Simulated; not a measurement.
# Pr2Fe2AlC, PBE: a self-consistent calculation at fixed positions

Program: an electronic-structure code (development build), plane waves with its own PAW datasets. The cell is a known structure type with other elements put in, then strained and with its atoms displaced. It was generated, and needn't be a real material.

## Input

Lengths are in Å, energies in eV and positions fractional. Keys for the starting density, mixing and convergence are left out.

```yaml
crystal:
  lattice:
    - [-2.073117, 3.083978, 4.477791]
    - [4.165324, 0.000267, 0.008728]
    - [2.073512, 3.077601, -4.473197]
  atoms:
    - { symbol: Pr, position: [0.18501, 0.686091, 0.817257] }
    - { symbol: Pr, position: [0.81328, 0.302509, 0.20186] }
    - { symbol: Fe, position: [0.288046, 0.981813, 0.311087] }
    - { symbol: Fe, position: [0.694363, 0.007594, 0.714154] }
    - { symbol: Al, position: [0.515829, 0.458389, 0.524651] }
    - { symbol: C, position: [0.00655, 0.006211, 0.027174] }
kpoints:
  mp_grid: { grid: [4, 5, 4], shift: [0.0, 0.0, 0.5] }
magnetization:
  spin_polarized: false
scf:
  occupations: { method: fermi_dirac }
  lower_state_search: "off"
hamiltonian:
  pseudopotentials: { kind: paw }
  xc: pbe
basis:
  ecutwfc: 420
```

## Result

- Free energy: -23618.4749 eV per cell, -3936.4125 eV per atom (its zero depends on the PAW datasets)
- Energy extrapolated to zero smearing: -23618.0419 eV per cell
- Valence electrons: 65
- k-points at the start of the run: 40
- Spin: not polarised

Electrons near each atom are the smooth valence density's integral over a sphere (radii in Å: Pr 1.40, Fe 1.40, Al 1.40, C 1.06). The spheres may overlap, only waves up to 11 Å⁻¹ are summed, and the values aren't ionic charges.

| Atom | Electrons |
|---|---|
| Pr 1 | 10.40 |
| Pr 2 | 10.41 |
| Fe 3 | 16.27 |
| Fe 4 | 16.10 |
| Al 5 | 2.42 |
| C 6 | 3.90 |

Long-wave Fourier components of the smooth valence density, as its integral over the cell times exp(-iG·r), in electrons:

| h k l | d, Å | Re | Im |
|---|---|---|---|
| 1 0 0 | 5.080 | 0.74 | -0.36 |
| 0 0 1 | 5.073 | -0.28 | -0.01 |
| 1 0 -1 | 4.480 | 19.5 | 3.38 |
| 0 1 0 | 3.783 | 22.2 | 0.21 |
| 1 -1 -1 | 3.771 | 21.6 | 3.20 |
| 0 1 1 | 3.451 | -15.4 | 0.13 |
| 1 -1 0 | 3.451 | -19.0 | -0.14 |
| 1 0 1 | 3.081 | -4.72 | -0.88 |
| 1 1 0 | 2.740 | 4.88 | -0.20 |
| 0 1 -1 | 2.737 | 1.51 | 0.23 |
| 2 -1 -1 | 2.730 | 1.50 | -0.83 |
| 1 -1 -2 | 2.728 | 4.36 | 0.40 |
| 2 0 -1 | 2.689 | -12.7 | -1.54 |
| 1 0 -2 | 2.686 | -13.2 | -1.91 |

This state isn't known to be the ground state.
